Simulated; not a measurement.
# Bi2Li2F8, PBEsol: a self-consistent calculation at fixed positions

Program: an electronic-structure code (development build), plane waves with its own PAW datasets. The cell is strained, with displaced atoms. It was generated, and needn't be a real material.

## Input

Lengths are in Å, energies in eV and positions fractional. Keys for the starting density, mixing and convergence are left out.

```yaml
crystal:
  lattice:
    - [0.000768, 5.3004, -0.000301]
    - [5.298032, 0.000768, 0.000265]
    - [2.649118, 2.650906, -5.65769]
  atoms:
    - { symbol: Bi, position: [0.987962, 0.982355, 0.009292] }
    - { symbol: Bi, position: [0.746547, 0.269885, 0.501503] }
    - { symbol: Li, position: [0.474786, 0.475911, 0.995867] }
    - { symbol: Li, position: [0.22758, 0.70996, 0.512864] }
    - { symbol: F, position: [0.342503, 0.401245, 0.654705] }
    - { symbol: F, position: [0.131549, 0.249783, 0.178377] }
    - { symbol: F, position: [0.030422, 0.952989, 0.653726] }
    - { symbol: F, position: [0.702131, 0.594945, 0.152611] }
    - { symbol: F, position: [0.433455, 0.838344, 0.859795] }
    - { symbol: F, position: [0.596908, 0.012287, 0.345517] }
    - { symbol: F, position: [0.732164, 0.284949, 0.82071] }
    - { symbol: F, position: [0.030482, 0.644001, 0.342114] }
kpoints:
  mp_grid: { grid: [4, 4, 3], shift: [0.0, 0.0, 0.5] }
magnetization:
  spin_polarized: false
scf:
  occupations: { method: fermi_dirac }
  lower_state_search: "off"
hamiltonian:
  pseudopotentials: { kind: paw }
  xc: pbesol
basis:
  ecutwfc: 420
```

## Result

- Free energy: -31301.8812 eV per cell, -2608.4901 eV per atom (its zero depends on the PAW datasets)
- Energy extrapolated to zero smearing: -31301.8812 eV per cell
- Valence electrons: 92
- k-points at the start of the run: 26
- Spin: not polarised

Electrons near each atom are the smooth valence density's integral over a sphere (radii in Å: Bi 1.40, Li 1.40, F 0.96). The spheres may overlap, only waves up to 11 Å⁻¹ are summed, and the values aren't ionic charges.

| Atom | Electrons |
|---|---|
| Bi 1 | 12.49 |
| Bi 2 | 12.69 |
| Li 3 | 3.64 |
| Li 4 | 3.55 |
| F 5 | 6.72 |
| F 6 | 6.70 |
| F 7 | 6.68 |
| F 8 | 6.70 |
| F 9 | 6.68 |
| F 10 | 6.68 |
| F 11 | 6.72 |
| F 12 | 6.74 |

Long-wave Fourier components of the smooth valence density, as the integral over the cell of the density times exp(-iG·r), in electrons:

| h k l | d, Å | Re | Im |
|---|---|---|---|
| 0 0 1 | 5.658 | -1.16 | -0.67 |
| 1 0 1 | 4.800 | 7.93 | -10.3 |
| 1 0 0 | 4.800 | 8.40 | 10.2 |
| 0 1 0 | 4.798 | 6.90 | -8.82 |
| 0 1 1 | 4.798 | 10.9 | 12.0 |
| 1 1 1 | 3.748 | -1.17 | 5.39 |
| 1 -1 0 | 3.747 | -0.23 | -1.16 |
| 1 1 2 | 3.124 | 16.0 | -2.32 |
| 1 1 0 | 3.124 | 17.1 | 1.33 |
| 1 -1 1 | 3.124 | 17.8 | 1.98 |
| 1 -1 -1 | 3.123 | 18.7 | 2.73 |
| 1 0 2 | 3.073 | -3.36 | -4.03 |
| 1 0 -1 | 3.073 | -2.59 | 4.20 |
| 0 1 -1 | 3.073 | 1.11 | 2.24 |

This state isn't known to be the ground state.
